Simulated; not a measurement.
# Eu2N2Cl2C, PBE: a self-consistent calculation at fixed positions

Program: an electronic-structure code (development build), plane waves with its own PAW datasets. The cell is strained, with displaced atoms. It was generated, and needn't be a real material.

## Input

Lengths are in Å, energies in eV and positions fractional. Keys for the starting density, mixing and convergence are left out.

```yaml
crystal:
  lattice:
    - [-0.001059, 4.35116, 0.007007]
    - [4.94786, -2.176784, 0.001199]
    - [1.027123, -0.012099, -7.319122]
  atoms:
    - { symbol: Eu, position: [0.324445, 0.638715, 0.272449] }
    - { symbol: Eu, position: [0.676196, 0.358456, 0.732582] }
    - { symbol: "N", position: [0.103882, 0.220234, 0.549627] }
    - { symbol: "N", position: [0.885896, 0.768502, 0.446935] }
    - { symbol: Cl, position: [0.368104, 0.738571, 0.847335] }
    - { symbol: Cl, position: [0.627162, 0.254189, 0.150611] }
    - { symbol: C, position: [0.004352, 0.998254, 0.501243] }
kpoints:
  mp_grid: { grid: [5, 4, 3], shift: [0.0, 0.5, 0.5] }
magnetization:
  spin_polarized: false
scf:
  occupations: { method: fermi_dirac }
  lower_state_search: "off"
hamiltonian:
  pseudopotentials: { kind: paw }
  xc: pbe
basis:
  ecutwfc: 420
```

## Result

- Free energy: -20706.9854 eV per cell, -2958.1408 eV per atom (its zero depends on the PAW datasets)
- Energy extrapolated to zero smearing: -20706.0567 eV per cell
- Valence electrons: 62
- k-points at the start of the run: 30
- Spin: not polarised

Electrons near each atom are the smooth valence density's integral over a sphere (radii in Å: Eu 1.40, N 1.02, Cl 1.28, C 1.06). The spheres may overlap, only waves up to 11 Å⁻¹ are summed, and the values aren't ionic charges.

| Atom | Electrons |
|---|---|
| Eu 1 | 14.71 |
| Eu 2 | 14.72 |
| N 3 | 5.36 |
| N 4 | 5.26 |
| Cl 5 | 6.22 |
| Cl 6 | 6.22 |
| C 7 | 5.25 |

Long-wave Fourier components of the smooth valence density, as its integral over the cell times exp(-iG·r), in electrons:

| h k l | d, Å | Re | Im |
|---|---|---|---|
| 0 0 1 | 7.320 | -9.08 | 0.03 |
| 0 1 0 | 4.900 | -13.0 | -0.06 |
| 0 1 1 | 4.360 | 11.1 | -0.36 |
| 1 -1 0 | 3.977 | -7.33 | 0.02 |
| 1 0 0 | 3.977 | -8.11 | 0.07 |
| 0 1 -1 | 3.835 | -14.9 | -0.42 |
| 0 0 2 | 3.660 | -15.9 | 0.75 |
| 1 -1 -1 | 3.584 | -23.9 | 0.02 |
| 1 0 1 | 3.575 | -23.5 | 0.26 |
| 1 0 -1 | 3.419 | 2.45 | 0.11 |
| 1 -1 1 | 3.411 | 2.95 | -0.49 |
| 0 1 2 | 3.148 | 0.31 | -0.66 |
| 1 -1 -2 | 2.776 | 20.1 | 0.06 |
| 1 0 2 | 2.767 | 21.0 | -0.25 |

This state isn't known to be the ground state.
